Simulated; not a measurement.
# La4PdO7, PBE: a self-consistent calculation at fixed positions

Program: an electronic-structure code (development build), plane waves with its own PAW datasets. The cell is disordered. It was generated, and needn't be a real material.

## Input

Lengths are in Å, energies in eV and positions fractional. Keys for the starting density, mixing and convergence are left out.

```yaml
crystal:
  lattice:
    - [6.067768, -0.032339, 0.481217]
    - [-0.297465, 5.698726, -0.308829]
    - [-0.479969, 0.701447, 5.709439]
  atoms:
    - { symbol: La, position: [0.051379, 0.95298, 0.367838] }
    - { symbol: La, position: [0.280824, 0.45952, 0.457663] }
    - { symbol: La, position: [0.085237, 0.70348, 0.891862] }
    - { symbol: La, position: [0.750577, 0.391421, 0.244599] }
    - { symbol: Pd, position: [0.555712, 0.213504, 0.812405] }
    - { symbol: O, position: [0.834775, 0.051057, 0.003689] }
    - { symbol: O, position: [0.892627, 0.338922, 0.687019] }
    - { symbol: O, position: [0.721151, 0.705131, 0.532394] }
    - { symbol: O, position: [0.832311, 0.034917, 0.715446] }
    - { symbol: O, position: [0.462514, 0.068583, 0.49103] }
    - { symbol: O, position: [0.661332, 0.848663, 0.883563] }
    - { symbol: O, position: [0.076035, 0.150171, 0.848084] }
kpoints:
  mp_grid: { grid: [3, 3, 3], shift: [0.0, 0.0, 0.0] }
magnetization:
  spin_polarized: false
scf:
  occupations: { method: fermi_dirac }
  lower_state_search: "off"
hamiltonian:
  pseudopotentials: { kind: paw }
  xc: pbe
basis:
  ecutwfc: 420
```

## Result

- Free energy: -35927.9097 eV per cell, -2993.9925 eV per atom (its zero depends on the PAW datasets)
- Energy extrapolated to zero smearing: -35927.7665 eV per cell
- Valence electrons: 104
- k-points at the start of the run: 14
- Spin: not polarised

Electrons near each atom are the smooth valence density's integral over a sphere (radii in Å: La 1.40, Pd 1.40, O 0.95). The spheres may overlap, only waves up to 11 Å⁻¹ are summed, and the values aren't ionic charges.

| Atom | Electrons |
|---|---|
| La 1 | 8.42 |
| La 2 | 8.38 |
| La 3 | 8.32 |
| La 4 | 8.33 |
| Pd 5 | 17.35 |
| O 6 | 5.62 |
| O 7 | 5.52 |
| O 8 | 5.45 |
| O 9 | 5.60 |
| O 10 | 5.50 |
| O 11 | 5.45 |
| O 12 | 5.49 |

Long-wave Fourier components of the smooth valence density, as its integral over the cell times exp(-iG·r), in electrons:

| h k l | d, Å | Re | Im |
|---|---|---|---|
| 1 0 0 | 6.075 | 3.69 | 18.3 |
| 0 0 1 | 5.757 | -2.34 | 22.9 |
| 0 1 0 | 5.689 | 12.6 | -17.0 |
| 1 -1 0 | 4.286 | -3.11 | -4.61 |
| 0 1 1 | 4.200 | 17.4 | 7.45 |
| 1 0 -1 | 4.181 | 11.8 | 12.1 |
| 1 0 1 | 4.177 | -5.18 | 1.79 |
| 1 1 0 | 4.031 | 5.94 | 16.8 |
| 0 1 -1 | 3.909 | -3.77 | -12.0 |
| 1 -1 -1 | 3.532 | -2.24 | 7.73 |
| 1 1 1 | 3.383 | -4.76 | 2.56 |
| 1 -1 1 | 3.351 | -7.65 | -3.95 |
| 1 1 -1 | 3.227 | 18.3 | 10.1 |
| 2 0 0 | 3.038 | 3.73 | -7.57 |

This state isn't known to be the ground state.
